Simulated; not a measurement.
# P2ZrH2O6, PBE: a self-consistent calculation at fixed positions

Program: an electronic-structure code (development build), plane waves with its own PAW datasets. The cell is strained, with displaced atoms. It was generated, and needn't be a real material.

## Input

Lengths are in Å, energies in eV and positions fractional. Keys for the starting density, mixing and convergence are left out.

```yaml
crystal:
  lattice:
    - [5.358006, 0.008256, 0.029041]
    - [-2.671853, 4.672403, 0.011265]
    - [0.029904, 0.03066, 5.642726]
  atoms:
    - { symbol: P, position: [0.329635, 0.661297, 0.282507] }
    - { symbol: P, position: [0.676235, 0.347906, 0.705801] }
    - { symbol: Zr, position: [0.001046, 0.035966, 0.986863] }
    - { symbol: H, position: [0.363589, 0.679169, 0.568866] }
    - { symbol: H, position: [0.686877, 0.359069, 0.447583] }
    - { symbol: O, position: [0.161497, 0.778814, 0.211023] }
    - { symbol: O, position: [0.181153, 0.362607, 0.242999] }
    - { symbol: O, position: [0.65044, 0.791327, 0.230901] }
    - { symbol: O, position: [0.845255, 0.162587, 0.782442] }
    - { symbol: O, position: [0.831059, 0.666121, 0.808437] }
    - { symbol: O, position: [0.387125, 0.185454, 0.74208] }
kpoints:
  mp_grid: { grid: [4, 4, 3], shift: [0.5, 0.5, 0.0] }
magnetization:
  spin_polarized: false
scf:
  occupations: { method: fermi_dirac }
  lower_state_search: "off"
hamiltonian:
  pseudopotentials: { kind: paw }
  xc: pbe
basis:
  ecutwfc: 420
```

## Result

- Free energy: -9135.9388 eV per cell, -830.5399 eV per atom (its zero depends on the PAW datasets)
- Energy extrapolated to zero smearing: -9135.9388 eV per cell
- Valence electrons: 60
- k-points at the start of the run: 24
- Spin: not polarised

Electrons near each atom are the smooth valence density's integral over a sphere (radii in Å: P 1.39, Zr 1.40, H 0.66, O 0.95). The spheres may overlap, only waves up to 11 Å⁻¹ are summed, and the values aren't ionic charges.

| Atom | Electrons |
|---|---|
| P 1 | 10.11 |
| P 2 | 8.57 |
| Zr 3 | 10.68 |
| H 4 | 0.67 |
| H 5 | 0.72 |
| O 6 | 6.05 |
| O 7 | 6.06 |
| O 8 | 5.91 |
| O 9 | 5.95 |
| O 10 | 5.87 |
| O 11 | 6.09 |

Long-wave Fourier components of the smooth valence density, as its integral over the cell times exp(-iG·r), in electrons:

| h k l | d, Å | Re | Im |
|---|---|---|---|
| 0 0 1 | 5.642 | 10.8 | 0.36 |
| 0 1 0 | 4.676 | 5.04 | 0.11 |
| 1 0 0 | 4.655 | 8.27 | 0.57 |
| 1 -1 0 | 4.643 | 8.42 | 2.45 |
| 0 1 1 | 3.620 | 21.5 | 4.78 |
| 1 0 1 | 3.617 | -2.52 | 1.53 |
| 1 -1 1 | 3.592 | 20.3 | 1.96 |
| 0 1 -1 | 3.581 | -5.73 | -2.76 |
| 1 -1 -1 | 3.578 | -4.56 | 0.22 |
| 1 0 -1 | 3.565 | 22.7 | 1.56 |
| 0 0 2 | 2.821 | -19.7 | 1.30 |
| 1 1 0 | 2.698 | 0.76 | 1.14 |
| 1 -2 0 | 2.691 | 0.53 | 2.29 |
| 2 -1 0 | 2.679 | 1.07 | 5.46 |

This state isn't known to be the ground state.
